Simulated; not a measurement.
# Sb2Ag6S6, a composed functional: a self-consistent calculation at fixed positions

Program: an electronic-structure code (development build), plane waves with its own PAW datasets. The cell is a known structure type with other elements put in, at an estimated volume. It was generated, and needn't be a real material.

## Input

Lengths are in Å, energies in eV and positions fractional. Keys for the starting density, mixing and convergence are left out.

```yaml
crystal:
  lattice:
    - [7.044064, 0.0, 0.0]
    - [-1.634837, 6.851724, 0.0]
    - [-1.634837, -2.070812, 6.531301]
  atoms:
    - { symbol: Sb, position: [0.0852, 0.0852, 0.0852] }
    - { symbol: Sb, position: [0.5852, 0.5852, 0.5852] }
    - { symbol: Ag, position: [0.633, 0.5, 0.0] }
    - { symbol: Ag, position: [0.0, 0.633, 0.5] }
    - { symbol: Ag, position: [0.5, 0.0, 0.633] }
    - { symbol: Ag, position: [0.0, 0.133, 0.5] }
    - { symbol: Ag, position: [0.133, 0.5, 0.0] }
    - { symbol: Ag, position: [0.5, 0.0, 0.133] }
    - { symbol: S, position: [0.806, 0.194, 0.0] }
    - { symbol: S, position: [0.0, 0.806, 0.194] }
    - { symbol: S, position: [0.194, 0.0, 0.806] }
    - { symbol: S, position: [0.694, 0.306, 0.5] }
    - { symbol: S, position: [0.306, 0.5, 0.694] }
    - { symbol: S, position: [0.5, 0.694, 0.306] }
kpoints:
  mp_grid: { grid: [3, 3, 3], shift: [0.0, 0.0, 0.0] }
magnetization:
  spin_polarized: false
scf:
  occupations: { method: fermi_dirac }
  lower_state_search: "off"
hamiltonian:
  pseudopotentials: { kind: paw }
  xc: { exchange: slater, correlation: pbe }
basis:
  ecutwfc: 420
```

## Result

- Free energy: -62097.6726 eV per cell, -4435.5480 eV per atom (its zero depends on the PAW datasets)
- Energy extrapolated to zero smearing: -62097.6551 eV per cell
- Valence electrons: 180
- k-points at the start of the run: 6
- Spin: not polarised

Electrons near each atom are the smooth valence density's integral over a sphere (radii in Å: Sb 1.40, Ag 1.40, S 1.32). The spheres may overlap, only waves up to 11 Å⁻¹ are summed, and the values aren't ionic charges.

| Atom | Electrons |
|---|---|
| Sb 1 | 13.45 |
| Sb 2 | 13.45 |
| Ag 3 | 17.85 |
| Ag 4 | 17.85 |
| Ag 5 | 17.85 |
| Ag 6 | 17.85 |
| Ag 7 | 17.85 |
| Ag 8 | 17.85 |
| S 9 | 5.30 |
| S 10 | 5.30 |
| S 11 | 5.30 |
| S 12 | 5.30 |
| S 13 | 5.30 |
| S 14 | 5.30 |

Long-wave Fourier components of the smooth valence density, as its integral over the cell times exp(-iG·r), in electrons:

| h k l | d, Å | Re | Im |
|---|---|---|---|
| 0 1 -1 | 5.529 | -9.07 | 0.00 |
| 1 0 -1 | 5.529 | -9.07 | 0.00 |
| 1 -1 0 | 5.529 | -9.07 | 0.00 |
| 0 1 1 | 4.047 | -6.89 | -18.9 |
| 1 0 1 | 4.047 | -6.89 | -18.9 |
| 1 1 0 | 4.047 | -6.89 | -18.9 |
| 2 -1 0 | 3.354 | 29.8 | 14.3 |
| 0 1 -2 | 3.354 | -29.8 | 14.3 |
| 1 0 -2 | 3.354 | 29.8 | -14.3 |
| 1 -2 0 | 3.354 | -29.8 | 14.3 |
| 2 0 -1 | 3.354 | -29.8 | -14.3 |
| 0 2 -1 | 3.354 | 29.8 | 14.3 |
| 2 0 0 | 3.266 | 56.2 | -43.0 |
| 0 0 2 | 3.266 | 56.2 | -43.0 |

This state isn't known to be the ground state.
